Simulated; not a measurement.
# LaO6N3, PBE: a self-consistent calculation at fixed positions

Program: an electronic-structure code (development build), plane waves with its own PAW datasets. The cell is strained, with displaced atoms. It was generated, and needn't be a real material.

## Input

Lengths are in Å, energies in eV and positions fractional. Keys for the starting density, mixing and convergence are left out.

```yaml
crystal:
  lattice:
    - [5.313111, 3.347136, 1.455086]
    - [-5.120944, 2.978298, 1.535942]
    - [-0.22334, -6.15872, 1.121025]
  atoms:
    - { symbol: La, position: [0.279154, 0.276745, 0.274794] }
    - { symbol: O, position: [0.557621, 0.153537, 0.152974] }
    - { symbol: O, position: [0.155293, 0.557969, 0.156476] }
    - { symbol: O, position: [0.155661, 0.16089, 0.565638] }
    - { symbol: O, position: [0.606004, 0.862849, 0.863552] }
    - { symbol: O, position: [0.855494, 0.604346, 0.858974] }
    - { symbol: O, position: [0.858354, 0.856959, 0.600817] }
    - { symbol: "N", position: [0.417864, 0.886762, 0.881225] }
    - { symbol: "N", position: [0.883856, 0.431006, 0.887078] }
    - { symbol: "N", position: [0.885052, 0.8787, 0.4252] }
kpoints:
  mp_grid: { grid: [5, 5, 5], shift: [0.5, 0.0, 0.0] }
magnetization:
  spin_polarized: false
scf:
  occupations: { method: fermi_dirac }
  lower_state_search: "off"
hamiltonian:
  pseudopotentials: { kind: paw }
  xc: pbe
basis:
  ecutwfc: 420
```

## Result

- Free energy: -10800.3317 eV per cell, -1080.0332 eV per atom (its zero depends on the PAW datasets)
- Energy extrapolated to zero smearing: -10800.3314 eV per cell
- Valence electrons: 62
- k-points at the start of the run: 63
- Spin: not polarised

Electrons near each atom are the smooth valence density's integral over a sphere (radii in Å: La 1.40, O 0.95, N 1.02). The spheres may overlap, only waves up to 11 Å⁻¹ are summed, and the values aren't ionic charges.

| Atom | Electrons |
|---|---|
| La 1 | 8.15 |
| O 2 | 6.02 |
| O 3 | 6.07 |
| O 4 | 5.81 |
| O 5 | 5.85 |
| O 6 | 6.11 |
| O 7 | 6.00 |
| N 8 | 5.88 |
| N 9 | 6.33 |
| N 10 | 5.78 |

Long-wave Fourier components of the smooth valence density, as its integral over the cell times exp(-iG·r), in electrons:

| h k l | d, Å | Re | Im |
|---|---|---|---|
| 1 0 -1 | 5.492 | 4.82 | -0.11 |
| 1 -1 0 | 5.207 | 5.10 | -0.47 |
| 0 1 -1 | 5.162 | 5.02 | -0.37 |
| 0 1 0 | 3.800 | 4.24 | 2.09 |
| 1 0 0 | 3.790 | 4.32 | 1.99 |
| 0 0 1 | 3.643 | 4.54 | 2.20 |
| 1 1 -1 | 3.205 | -20.3 | -0.11 |
| 2 -1 -1 | 3.123 | -9.69 | -3.28 |
| 1 1 -2 | 3.094 | -9.68 | 2.93 |
| 1 -1 -1 | 3.050 | -19.4 | -0.44 |
| 1 -2 1 | 2.940 | -9.69 | 2.56 |
| 1 -1 1 | 2.924 | -18.5 | 0.36 |
| 2 0 -1 | 2.771 | 11.8 | -3.95 |
| 2 0 -2 | 2.746 | 14.9 | 0.33 |

This state isn't known to be the ground state.
